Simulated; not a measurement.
# Sc2Mg4Ag2Al2S4, LDA: a self-consistent calculation at fixed positions

Program: an electronic-structure code (development build), plane waves with its own PAW datasets. The cell is a stack of two films. It was generated, and needn't be a real material.

## Input

Lengths are in Å, energies in eV and positions fractional. Keys for the starting density, mixing and convergence are left out.

```yaml
crystal:
  lattice:
    - [5.621706, -0.058133, 0.033791]
    - [2.755732, 5.372416, 0.020745]
    - [0.062079, 0.007459, 10.504189]
  atoms:
    - { symbol: Sc, position: [0.053319, 0.500028, 0.225823] }
    - { symbol: Sc, position: [0.401129, 0.826905, 0.325707] }
    - { symbol: Mg, position: [0.56604, 0.999624, 0.07913] }
    - { symbol: Mg, position: [0.563866, 0.496357, 0.077957] }
    - { symbol: Mg, position: [0.073111, 0.986946, 0.080554] }
    - { symbol: Mg, position: [0.725603, 0.155149, 0.281157] }
    - { symbol: Ag, position: [0.302408, 0.190889, 0.722265] }
    - { symbol: Ag, position: [0.62122, 0.580042, 0.848655] }
    - { symbol: Al, position: [0.684777, 0.420403, 0.463393] }
    - { symbol: Al, position: [0.000823, 0.811994, 0.591695] }
    - { symbol: S, position: [0.763617, 0.882569, 0.785786] }
    - { symbol: S, position: [0.390817, 0.520862, 0.631411] }
    - { symbol: S, position: [0.040172, 0.119641, 0.53235] }
    - { symbol: S, position: [0.033339, 0.23589, 0.946373] }
kpoints:
  mp_grid: { grid: [4, 4, 2], shift: [0.5, 0.5, 0.5] }
magnetization:
  spin_polarized: false
scf:
  occupations: { method: fermi_dirac, width: 0.0111 }
  lower_state_search: "off"
hamiltonian:
  pseudopotentials: { kind: paw }
  xc: lda
basis:
  ecutwfc: 420
```

## Result

- Free energy: -31204.3012 eV per cell, -2228.8787 eV per atom (its zero depends on the PAW datasets)
- Energy extrapolated to zero smearing: -31204.2980 eV per cell
- Valence electrons: 130
- k-points at the start of the run: 16
- Spin: not polarised

Electrons near each atom are the smooth valence density's integral over a sphere (radii in Å: Sc 1.40, Mg 1.40, Ag 1.40, Al 1.40, S 1.32). The spheres may overlap, only waves up to 11 Å⁻¹ are summed, and the values aren't ionic charges.

| Atom | Electrons |
|---|---|
| Sc 1 | 9.30 |
| Sc 2 | 9.44 |
| Mg 3 | 8.96 |
| Mg 4 | 9.09 |
| Mg 5 | 9.57 |
| Mg 6 | 9.11 |
| Ag 7 | 18.03 |
| Ag 8 | 18.10 |
| Al 9 | 2.44 |
| Al 10 | 2.54 |
| S 11 | 5.32 |
| S 12 | 5.48 |
| S 13 | 5.58 |
| S 14 | 5.40 |

Long-wave Fourier components of the smooth valence density, as its integral over the cell times exp(-iG·r), in electrons:

| h k l | d, Å | Re | Im |
|---|---|---|---|
| 0 0 1 | 10.504 | 20.3 | 3.75 |
| 0 1 0 | 5.401 | 2.04 | -9.52 |
| 0 0 2 | 5.252 | -22.9 | -6.26 |
| 1 0 0 | 5.028 | -18.6 | 0.57 |
| 1 1 0 | 4.944 | 0.93 | -20.7 |
| 0 1 1 | 4.806 | 2.25 | -4.17 |
| 0 1 -1 | 4.800 | -10.3 | 12.2 |
| 1 0 1 | 4.553 | 0.61 | 3.29 |
| 1 0 -1 | 4.518 | -13.4 | 23.1 |
| 1 1 1 | 4.493 | 11.0 | -23.7 |
| 1 1 -1 | 4.454 | -6.27 | 4.71 |
| 0 1 2 | 3.768 | -8.07 | -5.38 |
| 0 1 -2 | 3.762 | 15.9 | 16.2 |
| 1 0 2 | 3.650 | -8.60 | -1.77 |

This state isn't known to be the ground state.
